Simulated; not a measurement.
# IrSi6Ba, LDA with spin-orbit coupling: a self-consistent calculation at fixed positions

Program: an electronic-structure code (development build), plane waves with its own PAW datasets. The cell is a known structure type with other elements put in, at an estimated volume. It was generated, and needn't be a real material.

## Input

Lengths are in Å, energies in eV and positions fractional. Keys for the starting density, mixing and convergence are left out.

```yaml
crystal:
  lattice:
    - [3.976387, 2.295773, 2.610099]
    - [-3.976387, 2.295773, 2.610099]
    - [0.0, -4.591535, 2.610099]
  atoms:
    - { symbol: Ir, position: [0.0, 0.0, 0.0] }
    - { symbol: Si, position: [0.2369, 0.3236, 0.9315] }
    - { symbol: Si, position: [0.9315, 0.2369, 0.3236] }
    - { symbol: Si, position: [0.3236, 0.9315, 0.2369] }
    - { symbol: Si, position: [0.7631, 0.6764, 0.0685] }
    - { symbol: Si, position: [0.0685, 0.7631, 0.6764] }
    - { symbol: Si, position: [0.6764, 0.0685, 0.7631] }
    - { symbol: Ba, position: [0.5, 0.5001, 0.5] }
kpoints:
  mp_grid: { grid: [4, 4, 4], shift: [0.0, 0.0, 0.0] }
magnetization:
  noncollinear: true
  spin_orbit: true
scf:
  occupations: { method: fermi_dirac }
hamiltonian:
  pseudopotentials: { kind: paw_fr }
  xc: lda
basis:
  ecutwfc: 420
```

## Result

- Free energy: -21122.2505 eV per cell, -2640.2813 eV per atom (its zero depends on the PAW datasets)
- Energy extrapolated to zero smearing: -21122.1887 eV per cell
- Valence electrons: 51
- k-points at the start of the run: 36
- Spin: spinor wavefunctions, with every site's spin moment under 0.01 μB

Electrons near each atom are the smooth valence density's integral over a sphere (radii in Å: Ir 1.40, Si 1.40, Ba 1.40). The spheres may overlap, only waves up to 11 Å⁻¹ are summed, and the values aren't ionic charges.

| Atom | Electrons |
|---|---|
| Ir 1 | 17.82 |
| Si 2 | 3.72 |
| Si 3 | 3.72 |
| Si 4 | 3.72 |
| Si 5 | 3.72 |
| Si 6 | 3.72 |
| Si 7 | 3.72 |
| Ba 8 | 7.67 |

Long-wave Fourier components of the smooth valence density, as its integral over the cell times exp(-iG·r), in electrons:

| h k l | d, Å | Re | Im |
|---|---|---|---|
| 0 1 0 | 5.171 | 10.1 | 0.00 |
| 1 0 0 | 5.171 | 10.1 | 0.00 |
| 0 0 1 | 5.171 | 10.1 | 0.00 |
| 0 1 -1 | 3.976 | 16.6 | 0.00 |
| 1 0 -1 | 3.976 | 16.6 | 0.00 |
| 1 -1 0 | 3.976 | 16.6 | 0.00 |
| 1 1 0 | 3.404 | 14.2 | 0.00 |
| 0 1 1 | 3.404 | 14.2 | 0.00 |
| 1 0 1 | 3.404 | 14.2 | 0.00 |
| 1 1 -1 | 3.152 | 8.96 | 0.00 |
| 1 -1 1 | 3.152 | 8.96 | 0.00 |
| 1 -1 -1 | 3.152 | 8.96 | 0.00 |
| 1 1 1 | 2.610 | 2.34 | 0.00 |
| 0 2 0 | 2.586 | 9.82 | 0.00 |

This state isn't known to be the ground state.
